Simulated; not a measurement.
# N6Mg6B2, r2SCAN: a self-consistent calculation at fixed positions

Program: an electronic-structure code (development build), plane waves with its own PAW datasets. The cell is a known structure type with other elements put in, at an estimated volume, with no exact symmetry. It was generated, and needn't be a real material.

## Input

Lengths are in Å, energies in eV and positions fractional. Keys for the starting density, mixing and convergence are left out.

```yaml
crystal:
  lattice:
    - [1.76495218, 2.97862188, 0.02910397]
    - [-1.72875243, 2.95772736, 0.02841104]
    - [0.00313363, 0.15022577, 15.15341997]
  atoms:
    - { symbol: "N", position: [0.354209, 0.334415, 0.245814] }
    - { symbol: "N", position: [0.656507, 0.655994, 0.748303] }
    - { symbol: "N", position: [0.993306, 0.002378, 0.081221] }
    - { symbol: "N", position: [0.010376, 0.010083, 0.58109] }
    - { symbol: "N", position: [0.018717, 0.980425, 0.413424] }
    - { symbol: "N", position: [0.008, 0.006511, 0.915587] }
    - { symbol: Mg, position: [0.341513, 0.317076, 0.119102] }
    - { symbol: Mg, position: [0.656648, 0.673379, 0.619003] }
    - { symbol: Mg, position: [0.342125, 0.32015, 0.374595] }
    - { symbol: Mg, position: [0.669455, 0.653076, 0.87655] }
    - { symbol: Mg, position: [0.971861, 0.991939, 0.254307] }
    - { symbol: Mg, position: [0.99927, 0.997833, 0.74875] }
    - { symbol: B, position: [0.996636, 0.013064, 0.998654] }
    - { symbol: B, position: [0.973127, 0.029464, 0.50219] }
kpoints:
  mp_grid: { grid: [6, 6, 2], shift: [0.0, 0.0, 0.0] }
magnetization:
  spin_polarized: false
scf:
  occupations: { method: cold, width: 0.0461 }
  lower_state_search: "off"
hamiltonian:
  pseudopotentials: { kind: paw }
  xc: r2scan
basis:
  ecutwfc: 500
```

## Result

- Free energy: -14192.9616 eV per cell, -1013.7830 eV per atom (its zero depends on the PAW datasets)
- Energy extrapolated to zero smearing: -14192.9616 eV per cell
- Valence electrons: 96
- k-points at the start of the run: 40
- Spin: not polarised

Electrons near each atom are the smooth valence density's integral over a sphere (radii in Å: N 1.02, Mg 1.40, B 1.15). The spheres may overlap, only waves up to 11 Å⁻¹ are summed, and the values aren't ionic charges.

| Atom | Electrons |
|---|---|
| N 1 | 5.11 |
| N 2 | 5.10 |
| N 3 | 5.37 |
| N 4 | 5.44 |
| N 5 | 5.24 |
| N 6 | 5.36 |
| Mg 7 | 9.78 |
| Mg 8 | 9.74 |
| Mg 9 | 9.81 |
| Mg 10 | 9.77 |
| Mg 11 | 9.86 |
| Mg 12 | 9.79 |
| B 13 | 5.11 |
| B 14 | 4.94 |

Long-wave Fourier components of the smooth valence density, as the integral over the cell of the density times exp(-iG·r), in electrons:

| h k l | d, Å | Re | Im |
|---|---|---|---|
| 0 0 1 | 15.151 | -0.13 | -0.10 |
| 0 0 2 | 7.576 | -12.2 | 0.30 |
| 0 0 3 | 5.050 | 1.07 | 0.30 |
| 0 0 4 | 3.788 | -11.7 | -2.51 |
| 0 0 5 | 3.030 | -1.20 | 0.78 |
| 1 0 0 | 3.027 | 11.7 | 1.20 |
| 0 1 0 | 2.995 | 13.9 | -0.79 |
| 1 0 1 | 2.974 | -21.2 | 0.80 |
| 1 1 0 | 2.968 | 13.9 | 0.37 |
| 1 0 -1 | 2.962 | 21.4 | -0.49 |
| 0 1 1 | 2.943 | -23.4 | -2.14 |
| 0 1 -1 | 2.933 | 22.0 | 0.07 |
| 1 1 1 | 2.923 | 25.3 | 1.20 |
| 1 1 -1 | 2.901 | -25.5 | -0.55 |

This state isn't known to be the ground state.
